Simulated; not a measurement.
# Pb4O4H2I2, PBE: a self-consistent calculation at fixed positions

Program: an electronic-structure code (development build), plane waves with its own PAW datasets. The cell is strained, with displaced atoms. It was generated, and needn't be a real material.

## Input

Lengths are in Å, energies in eV and positions fractional. Keys for the starting density, mixing and convergence are left out.

```yaml
crystal:
  lattice:
    - [-0.017403, 4.003859, -0.109131]
    - [6.63963, -2.031047, -0.035142]
    - [3.385006, 0.224524, -8.662685]
  atoms:
    - { symbol: Pb, position: [0.630975, 0.300431, 0.459671] }
    - { symbol: Pb, position: [0.343946, 0.688988, 0.540689] }
    - { symbol: Pb, position: [0.665772, 0.322862, 0.860923] }
    - { symbol: Pb, position: [0.337609, 0.674099, 0.132082] }
    - { symbol: O, position: [0.737206, 0.500139, 0.612566] }
    - { symbol: O, position: [0.242558, 0.509667, 0.384983] }
    - { symbol: O, position: [0.749192, 0.476371, 0.174639] }
    - { symbol: O, position: [0.259111, 0.522231, 0.832762] }
    - { symbol: H, position: [0.695095, 0.381776, 0.109262] }
    - { symbol: H, position: [0.300834, 0.626741, 0.882237] }
    - { symbol: I, position: [0.505887, 0.987519, 0.762201] }
    - { symbol: I, position: [0.508697, 0.017133, 0.232746] }
kpoints:
  mp_grid: { grid: [5, 3, 2], shift: [0.5, 0.0, 0.0] }
magnetization:
  spin_polarized: false
scf:
  occupations: { method: methfessel_paxton, width: 0.1171 }
  lower_state_search: "off"
hamiltonian:
  pseudopotentials: { kind: paw }
  xc: pbe
basis:
  ecutwfc: 420
```

## Result

- Free energy: -64949.3876 eV per cell, -5412.4490 eV per atom (its zero depends on the PAW datasets)
- Energy extrapolated to zero smearing: -64949.3876 eV per cell
- Valence electrons: 116
- k-points at the start of the run: 16
- Spin: not polarised

Electrons near each atom are the smooth valence density's integral over a sphere (radii in Å: Pb 1.40, O 0.95, H 0.66, I 1.40). The spheres may overlap, only waves up to 11 Å⁻¹ are summed, and the values aren't ionic charges.

| Atom | Electrons |
|---|---|
| Pb 1 | 12.06 |
| Pb 2 | 12.11 |
| Pb 3 | 12.15 |
| Pb 4 | 12.12 |
| O 5 | 5.69 |
| O 6 | 5.69 |
| O 7 | 5.80 |
| O 8 | 5.85 |
| H 9 | 0.94 |
| H 10 | 1.09 |
| I 11 | 15.31 |
| I 12 | 15.28 |

Long-wave Fourier components of the smooth valence density, as its integral over the cell times exp(-iG·r), in electrons:

| h k l | d, Å | Re | Im |
|---|---|---|---|
| 0 0 1 | 8.606 | -6.84 | 0.27 |
| 0 1 1 | 6.233 | 11.3 | 0.23 |
| 0 1 0 | 6.142 | -12.8 | -0.45 |
| 0 1 2 | 4.386 | -2.33 | 0.46 |
| 0 0 2 | 4.303 | -14.6 | -0.66 |
| 0 1 -1 | 4.292 | 0.87 | 0.08 |
| 1 -1 0 | 3.835 | -45.7 | 0.53 |
| 1 0 0 | 3.771 | -45.8 | 0.29 |
| 1 0 1 | 3.689 | -2.73 | 0.09 |
| 1 -1 -1 | 3.591 | -2.82 | 0.77 |
| 1 -1 1 | 3.421 | 2.21 | 1.38 |
| 0 2 1 | 3.315 | -3.52 | 0.61 |
| 1 0 -1 | 3.259 | 6.19 | 0.93 |
| 0 2 2 | 3.116 | -47.3 | -1.66 |

This state isn't known to be the ground state.
